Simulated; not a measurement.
# ZnAsPt2, PBE0: a self-consistent calculation at fixed positions

Program: an electronic-structure code (development build), plane waves with its own PAW datasets. The cell is a known structure type with other elements put in, at an estimated volume. It was generated, and needn't be a real material.

## Input

Lengths are in Å, energies in eV and positions fractional. Keys for the starting density, mixing and convergence are left out.

```yaml
crystal:
  lattice:
    - [3.480095, 0.0, 0.0]
    - [-1.740047, 3.013851, 0.0]
    - [-1.740047, 1.004614, 6.037498]
  atoms:
    - { symbol: Zn, position: [0.5, 0.5, 0.5] }
    - { symbol: As, position: [0.0, 0.0, 0.0] }
    - { symbol: Pt, position: [0.26, 0.74, 0.78] }
    - { symbol: Pt, position: [0.74, 0.26, 0.22] }
kpoints:
  mp_grid: { grid: [4, 4, 2], shift: [0, 0, 0] }
magnetization:
  spin_polarized: false
scf:
  occupations: { method: fermi_dirac }
hamiltonian:
  pseudopotentials: { kind: paw }
  xc: pbe0
basis:
  ecutwfc: 420
```

## Result

The hybrid ran on the mesh above. Its free energy and density were then corrected to a 6×6×3 mesh, by adding the change that a PBE run showed between the two meshes.

- Free energy: -33221.1990 eV per cell, -8305.2997 eV per atom (its zero depends on the PAW datasets)
- Valence electrons: 63
- k-points at the start of the run: 14
- Spin: not polarised

Electrons near each atom are the smooth valence density's integral over a sphere (radii in Å: Zn 1.40, As 1.40, Pt 1.40). The spheres may overlap, only waves up to 11 Å⁻¹ are summed, and the values aren't ionic charges.

| Atom | Electrons |
|---|---|
| Zn 1 | 11.34 |
| As 2 | 14.79 |
| Pt 3 | 17.31 |
| Pt 4 | 17.31 |

Long-wave Fourier components of the smooth valence density, as its integral over the cell times exp(-iG·r), in electrons:

| h k l | d, Å | Re | Im |
|---|---|---|---|
| 0 0 1 | 6.037 | 8.42 | 0.00 |
| 0 0 2 | 3.019 | -1.87 | 0.00 |
| 0 1 0 | 2.973 | 0.20 | 0.00 |
| 1 0 0 | 2.973 | 0.20 | 0.00 |
| 1 -1 -1 | 2.973 | 0.19 | 0.00 |
| 0 1 1 | 2.860 | -2.76 | 0.00 |
| 1 0 -1 | 2.860 | -2.76 | 0.00 |
| 1 -1 0 | 2.860 | -2.77 | 0.00 |
| 0 1 -1 | 2.509 | 33.6 | 0.00 |
| 1 0 1 | 2.509 | 33.6 | 0.00 |
| 1 -1 -2 | 2.509 | 33.6 | 0.00 |
| 0 1 2 | 2.317 | -4.03 | 0.00 |
| 1 -1 1 | 2.317 | -4.01 | 0.00 |
| 1 0 -2 | 2.317 | -4.03 | 0.00 |

This state isn't known to be the ground state.
